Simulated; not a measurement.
# CdF4, r2SCAN: a self-consistent calculation at fixed positions

Program: an electronic-structure code (development build), plane waves with its own PAW datasets. The cell is a crystal's, with a point defect. It was generated, and needn't be a real material.

## Input

Lengths are in Å, energies in eV and positions fractional. Keys for the starting density, mixing and convergence are left out.

```yaml
crystal:
  lattice:
    - [-2.686943, 0.006959, 2.673233]
    - [2.703074, -0.007668, 2.689364]
    - [-0.014627, 5.282711, -0.000709]
  atoms:
    - { symbol: Cd, position: [0.482585, 0.522659, 0.490118] }
    - { symbol: F, position: [0.041202, 0.489284, 0.273516] }
    - { symbol: F, position: [0.557046, 0.99017, 0.755793] }
    - { symbol: F, position: [0.049684, 0.522647, 0.739811] }
    - { symbol: F, position: [0.421295, 0.961471, 0.307545] }
kpoints:
  mp_grid: { grid: [5, 5, 4], shift: [0.0, 0.5, 0.5] }
magnetization:
  spin_polarized: false
scf:
  occupations: { method: cold, width: 0.1822 }
  lower_state_search: "off"
hamiltonian:
  pseudopotentials: { kind: paw }
  xc: r2scan
basis:
  ecutwfc: 500
```

## Result

- Free energy: -11499.9492 eV per cell, -2299.9898 eV per atom (its zero depends on the PAW datasets)
- Energy extrapolated to zero smearing: -11499.9451 eV per cell
- Valence electrons: 48
- k-points at the start of the run: 50
- Spin: not polarised

Electrons near each atom are the smooth valence density's integral over a sphere (radii in Å: Cd 1.40, F 0.96). The spheres may overlap, only waves up to 11 Å⁻¹ are summed, and the values aren't ionic charges.

| Atom | Electrons |
|---|---|
| Cd 1 | 18.80 |
| F 2 | 6.58 |
| F 3 | 6.49 |
| F 4 | 6.54 |
| F 5 | 6.62 |

Long-wave Fourier components of the smooth valence density, as its integral over the cell times exp(-iG·r), in electrons:

| h k l | d, Å | Re | Im |
|---|---|---|---|
| 0 0 1 | 5.283 | -20.3 | -0.58 |
| 0 1 0 | 3.813 | -15.0 | 4.42 |
| 1 0 0 | 3.790 | -14.3 | -5.79 |
| 0 1 -1 | 3.098 | 13.1 | -3.67 |
| 0 1 1 | 3.086 | 12.8 | -1.08 |
| 1 0 1 | 3.085 | 9.78 | 2.98 |
| 1 0 -1 | 3.074 | 18.0 | 2.58 |
| 1 -1 0 | 2.695 | -7.36 | 6.42 |
| 1 1 0 | 2.681 | -5.75 | 0.84 |
| 0 0 2 | 2.641 | -6.32 | 6.03 |
| 1 -1 1 | 2.406 | -10.6 | -3.47 |
| 1 -1 -1 | 2.395 | -6.36 | -1.68 |
| 1 1 -1 | 2.391 | -3.72 | 2.81 |
| 1 1 1 | 2.391 | -14.7 | -0.26 |

This state isn't known to be the ground state.
